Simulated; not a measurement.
# Si2S2Hf2, PBE: a self-consistent calculation at fixed positions

Program: an electronic-structure code (development build), plane waves with its own PAW datasets. The cell is strained, with displaced atoms. It was generated, and needn't be a real material.

## Input

Lengths are in Å, energies in eV and positions fractional. Keys for the starting density, mixing and convergence are left out.

```yaml
crystal:
  lattice:
    - [3.681778, 0.037559, 0.068004]
    - [0.037559, 3.55789, -0.016991]
    - [0.154554, -0.038615, 8.209509]
  atoms:
    - { symbol: Si, position: [0.002401, 0.012684, 0.998512] }
    - { symbol: Si, position: [0.497924, 0.501014, 0.994543] }
    - { symbol: S, position: [0.000164, 0.497496, 0.618504] }
    - { symbol: S, position: [0.502353, 0.973067, 0.382804] }
    - { symbol: Hf, position: [0.994701, 0.503991, 0.275027] }
    - { symbol: Hf, position: [0.500793, 0.984597, 0.738242] }
kpoints:
  mp_grid: { grid: [5, 5, 3], shift: [0.5, 0.0, 0.5] }
magnetization:
  spin_polarized: false
scf:
  occupations: { method: cold, width: 0.0673 }
  lower_state_search: "off"
hamiltonian:
  pseudopotentials: { kind: paw }
  xc: pbe
basis:
  ecutwfc: 420
```

## Result

- Free energy: -34524.9434 eV per cell, -5754.1572 eV per atom (its zero depends on the PAW datasets)
- Energy extrapolated to zero smearing: -34524.9431 eV per cell
- Valence electrons: 72
- k-points at the start of the run: 38
- Spin: not polarised

Electrons near each atom are the smooth valence density's integral over a sphere (radii in Å: Si 1.40, S 1.32, Hf 1.40). The spheres may overlap, only waves up to 11 Å⁻¹ are summed, and the values aren't ionic charges.

| Atom | Electrons |
|---|---|
| Si 1 | 3.52 |
| Si 2 | 3.54 |
| S 3 | 5.41 |
| S 4 | 5.43 |
| Hf 5 | 23.87 |
| Hf 6 | 23.92 |

Long-wave Fourier components of the smooth valence density, as the integral over the cell of the density times exp(-iG·r), in electrons:

| h k l | d, Å | Re | Im |
|---|---|---|---|
| 0 0 1 | 8.205 | -6.71 | 0.42 |
| 0 0 2 | 4.103 | -34.9 | 3.50 |
| 1 0 0 | 3.679 | -0.03 | 0.75 |
| 0 1 0 | 3.557 | -0.12 | 2.75 |
| 1 0 1 | 3.405 | -0.98 | -33.1 |
| 1 0 -1 | 3.311 | -2.07 | 32.3 |
| 0 1 -1 | 3.276 | 2.47 | -32.8 |
| 0 1 1 | 3.252 | 0.61 | 31.4 |
| 1 0 2 | 2.792 | 0.41 | 2.12 |
| 0 0 3 | 2.735 | 14.9 | -1.27 |
| 0 1 -2 | 2.701 | -0.20 | 1.07 |
| 1 0 -2 | 2.689 | 0.78 | -3.55 |
| 0 1 2 | 2.674 | -0.83 | -5.02 |
| 1 1 0 | 2.585 | -33.6 | -1.95 |

This state isn't known to be the ground state.
